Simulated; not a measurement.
# GeV4O8, PBE +U: a self-consistent calculation at fixed positions

Program: an electronic-structure code (development build), plane waves with its own PAW datasets. The cell is a known structure type with other elements put in, at an estimated volume. It was generated, and needn't be a real material.

## Input

Lengths are in Å, energies in eV and positions fractional. Keys for the starting density, mixing and convergence are left out.

```yaml
crystal:
  lattice:
    - [0.0, 2.85507269, 0.0]
    - [5.78092899, -1.42753634, 0.0]
    - [-0.64301327, 1.42753634, -7.32137588]
  atoms:
    - { symbol: Ge, position: [0.0, 0.0, 0.0] }
    - { symbol: V, position: [0.7576, 0.1556, 0.6404] }
    - { symbol: V, position: [0.2424, 0.8444, 0.3596] }
    - { symbol: V, position: [0.4621, 0.6433, 0.7191] }
    - { symbol: V, position: [0.5379, 0.3567, 0.2809] }
    - { symbol: O, position: [0.1627, 0.1071, 0.7817] }
    - { symbol: O, position: [0.8373, 0.8929, 0.2183] }
    - { symbol: O, position: [0.6446, 0.8274, 0.5382] }
    - { symbol: O, position: [0.3554, 0.1726, 0.4618] }
    - { symbol: O, position: [0.4403, 0.8068, 0.9262] }
    - { symbol: O, position: [0.5597, 0.1932, 0.0738] }
    - { symbol: O, position: [0.8912, 0.476, 0.6936] }
    - { symbol: O, position: [0.1088, 0.524, 0.3064] }
kpoints:
  mp_grid: { grid: [7, 3, 3], shift: [0.0, 0.5, 0.0] }
magnetization:
  spin_polarized: true
scf:
  occupations: { method: fermi_dirac }
hamiltonian:
  pseudopotentials: { kind: paw }
  xc: pbe
  hubbard:
    projectors: all-electron-ortho-atomic
    sites: [{ species: V, l: d, u_eff: 2.13 }]
basis:
  ecutwfc: 420
```

## Result

- Free energy: -20478.4561 eV per cell, -1575.2659 eV per atom (its zero depends on the PAW datasets)
- Energy extrapolated to zero smearing: -20478.4400 eV per cell
- Valence electrons: 114
- k-points at the start of the run: 32
- Spin: collinear
- Total spin moment of the cell: about 8.0 μB

Electrons near each atom are the smooth valence density's integral over a sphere (radii in Å: Ge 1.40, V 1.40, O 0.95). The spheres may overlap, only waves up to 11 Å⁻¹ are summed, and the values aren't ionic charges. The spin moments are the program's own, from other spheres that don't overlap.

| Atom | Electrons | Spin moment, μB |
|---|---|---|
| Ge 1 | 15.35 | 0.03 |
| V 2 | 14.14 | 1.44 |
| V 3 | 14.14 | 1.44 |
| V 4 | 14.77 | 1.26 |
| V 5 | 14.77 | 1.26 |
| O 6 | 6.01 | 0.01 |
| O 7 | 6.01 | 0.01 |
| O 8 | 5.97 | 0.01 |
| O 9 | 5.97 | 0.01 |
| O 10 | 5.97 | 0.02 |
| O 11 | 5.97 | 0.02 |
| O 12 | 6.02 | -0.04 |
| O 13 | 6.02 | -0.04 |

Long-wave Fourier components of the smooth valence density, as its integral over the cell times exp(-iG·r), in electrons:

| h k l | d, Å | Re | Im |
|---|---|---|---|
| 0 0 1 | 7.321 | -9.37 | 0.00 |
| 0 1 0 | 5.759 | 17.7 | 0.00 |
| 0 1 -1 | 4.732 | 11.7 | 0.00 |
| 0 1 1 | 4.345 | 8.92 | 0.00 |
| 0 0 2 | 3.661 | -12.5 | 0.00 |
| 0 1 -2 | 3.220 | 34.9 | 0.00 |
| 0 1 2 | 2.974 | 12.8 | 0.00 |
| 0 2 0 | 2.879 | -1.76 | 0.00 |
| 0 2 -1 | 2.763 | -17.9 | 0.00 |
| 1 -1 1 | 2.733 | -7.51 | 0.00 |
| 1 0 0 | 2.733 | -7.51 | 0.00 |
| 1 0 1 | 2.712 | 1.54 | 0.00 |
| 1 -1 0 | 2.712 | 1.54 | 0.00 |
| 0 2 1 | 2.603 | 36.3 | 0.00 |

This state isn't known to be the ground state.
